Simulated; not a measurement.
# Co3Mn, PBE: a self-consistent calculation at fixed positions

Program: an electronic-structure code (development build), plane waves with its own PAW datasets. The cell is a known structure type with other elements put in, then strained and with its atoms displaced. It was generated, and needn't be a real material.

## Input

Lengths are in Å, energies in eV and positions fractional. Keys for the starting density, mixing and convergence are left out.

```yaml
crystal:
  lattice:
    - [-0.11945, 2.728254, 2.711067]
    - [2.83192, -0.08643, 2.678047]
    - [2.895266, 2.75858, -0.149776]
  atoms:
    - { symbol: Co, position: [0.26367, 0.222102, 0.236704] }
    - { symbol: Co, position: [0.747698, 0.735502, 0.746982] }
    - { symbol: Mn, position: [0.006051, 0.997937, 0.985912] }
    - { symbol: Co, position: [0.493157, 0.509271, 0.482045] }
kpoints:
  mp_grid: { grid: [5, 6, 5], shift: [0.5, 0.5, 0.0] }
magnetization:
  spin_polarized: false
scf:
  occupations: { method: fermi_dirac }
  lower_state_search: "off"
hamiltonian:
  pseudopotentials: { kind: paw }
  xc: pbe
basis:
  ecutwfc: 420
```

## Result

- Free energy: -19275.7823 eV per cell, -4818.9456 eV per atom (its zero depends on the PAW datasets)
- Energy extrapolated to zero smearing: -19275.5980 eV per cell
- Valence electrons: 66
- k-points at the start of the run: 75
- Spin: not polarised

Electrons near each atom are the smooth valence density's integral over a sphere (radii in Å: Co 1.39, Mn 1.40). The spheres may overlap, only waves up to 11 Å⁻¹ are summed, and the values aren't ionic charges.

| Atom | Electrons |
|---|---|
| Co 1 | 17.00 |
| Co 2 | 16.97 |
| Mn 3 | 14.86 |
| Co 4 | 16.97 |

Long-wave Fourier components of the smooth valence density, as its integral over the cell times exp(-iG·r), in electrons:

| h k l | d, Å | Re | Im |
|---|---|---|---|
| 0 0 1 | 3.354 | -1.31 | -0.47 |
| 1 0 0 | 3.301 | -3.53 | -0.94 |
| 0 1 0 | 3.257 | -1.09 | 1.05 |
| 1 1 1 | 3.124 | -2.79 | -0.68 |
| 0 1 1 | 2.918 | -1.78 | -2.85 |
| 1 0 1 | 2.784 | -2.36 | 2.01 |
| 1 1 0 | 2.763 | -2.10 | -2.80 |
| 1 0 -1 | 2.075 | 36.9 | -3.36 |
| 1 -1 0 | 2.037 | 36.2 | -2.64 |
| 0 1 -1 | 2.005 | 35.8 | -0.62 |
| 1 1 2 | 1.993 | 35.2 | 6.86 |
| 1 2 1 | 1.944 | 34.2 | 6.07 |
| 2 1 1 | 1.921 | 34.4 | 3.54 |
| 1 -1 -1 | 1.779 | -0.02 | -1.27 |

This state isn't known to be the ground state.
